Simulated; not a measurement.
# Bi2Pd3O8Li2, PBE: a self-consistent calculation at fixed positions

Program: an electronic-structure code (development build), plane waves with its own PAW datasets. The cell is a crystal's, with a point defect. It was generated, and needn't be a real material.

## Input

Lengths are in Å, energies in eV and positions fractional. Keys for the starting density, mixing and convergence are left out.

```yaml
crystal:
  lattice:
    - [6.838245, 0.033988, 0.037504]
    - [0.033988, 6.875897, -0.022026]
    - [0.023638, -0.013882, 4.35326]
  atoms:
    - { symbol: Bi, position: [0.248442, 0.286011, 0.505462] }
    - { symbol: Bi, position: [0.757728, 0.764437, 0.551495] }
    - { symbol: Pd, position: [0.493501, 0.988837, 0.927792] }
    - { symbol: Pd, position: [0.464825, 0.496031, 0.991144] }
    - { symbol: Pd, position: [0.988711, 0.491521, 0.026386] }
    - { symbol: O, position: [0.269325, 0.969451, 0.226939] }
    - { symbol: O, position: [0.561191, 0.233492, 0.190138] }
    - { symbol: O, position: [0.251887, 0.518874, 0.255038] }
    - { symbol: O, position: [0.972122, 0.236712, 0.197764] }
    - { symbol: O, position: [0.771505, 0.013945, 0.747866] }
    - { symbol: O, position: [0.01738, 0.767954, 0.786633] }
    - { symbol: O, position: [0.751522, 0.483991, 0.760978] }
    - { symbol: O, position: [0.48252, 0.749921, 0.762228] }
    - { symbol: Li, position: [0.750824, 0.25288, 0.464532] }
    - { symbol: Li, position: [0.248915, 0.749348, 0.502846] }
kpoints:
  mp_grid: { grid: [3, 3, 4], shift: [0.5, 0.0, 0.0] }
magnetization:
  spin_polarized: false
scf:
  occupations: { method: fermi_dirac }
  lower_state_search: "off"
hamiltonian:
  pseudopotentials: { kind: paw }
  xc: pbe
basis:
  ecutwfc: 420
```

## Result

- Free energy: -50650.0816 eV per cell, -3376.6721 eV per atom (its zero depends on the PAW datasets)
- Energy extrapolated to zero smearing: -50649.9340 eV per cell
- Valence electrons: 138
- k-points at the start of the run: 19
- Spin: not polarised

Electrons near each atom are the smooth valence density's integral over a sphere (radii in Å: Bi 1.40, Pd 1.40, O 0.95, Li 1.40). The spheres may overlap, only waves up to 11 Å⁻¹ are summed, and the values aren't ionic charges.

| Atom | Electrons |
|---|---|
| Bi 1 | 12.89 |
| Bi 2 | 13.32 |
| Pd 3 | 17.86 |
| Pd 4 | 17.69 |
| Pd 5 | 17.57 |
| O 6 | 5.49 |
| O 7 | 5.57 |
| O 8 | 5.87 |
| O 9 | 5.56 |
| O 10 | 5.68 |
| O 11 | 5.58 |
| O 12 | 5.65 |
| O 13 | 5.85 |
| Li 14 | 3.91 |
| Li 15 | 3.70 |

Long-wave Fourier components of the smooth valence density, as its integral over the cell times exp(-iG·r), in electrons:

| h k l | d, Å | Re | Im |
|---|---|---|---|
| 0 1 0 | 6.875 | -16.3 | 0.82 |
| 1 0 0 | 6.838 | -14.6 | -1.18 |
| 1 1 0 | 4.873 | -24.9 | 3.80 |
| 1 -1 0 | 4.824 | -4.01 | 6.78 |
| 0 0 1 | 4.353 | 22.4 | 8.51 |
| 1 0 1 | 3.690 | -29.1 | -9.02 |
| 0 1 -1 | 3.689 | 8.01 | -8.97 |
| 0 1 1 | 3.667 | -32.0 | 5.31 |
| 1 0 -1 | 3.654 | 5.84 | 6.09 |
| 0 2 0 | 3.438 | 16.6 | 9.32 |
| 2 0 0 | 3.419 | 13.2 | 9.87 |
| 1 -1 1 | 3.252 | -24.3 | 2.64 |
| 1 1 1 | 3.252 | 2.33 | -9.19 |
| 1 1 -1 | 3.241 | 2.89 | 3.39 |

This state isn't known to be the ground state.
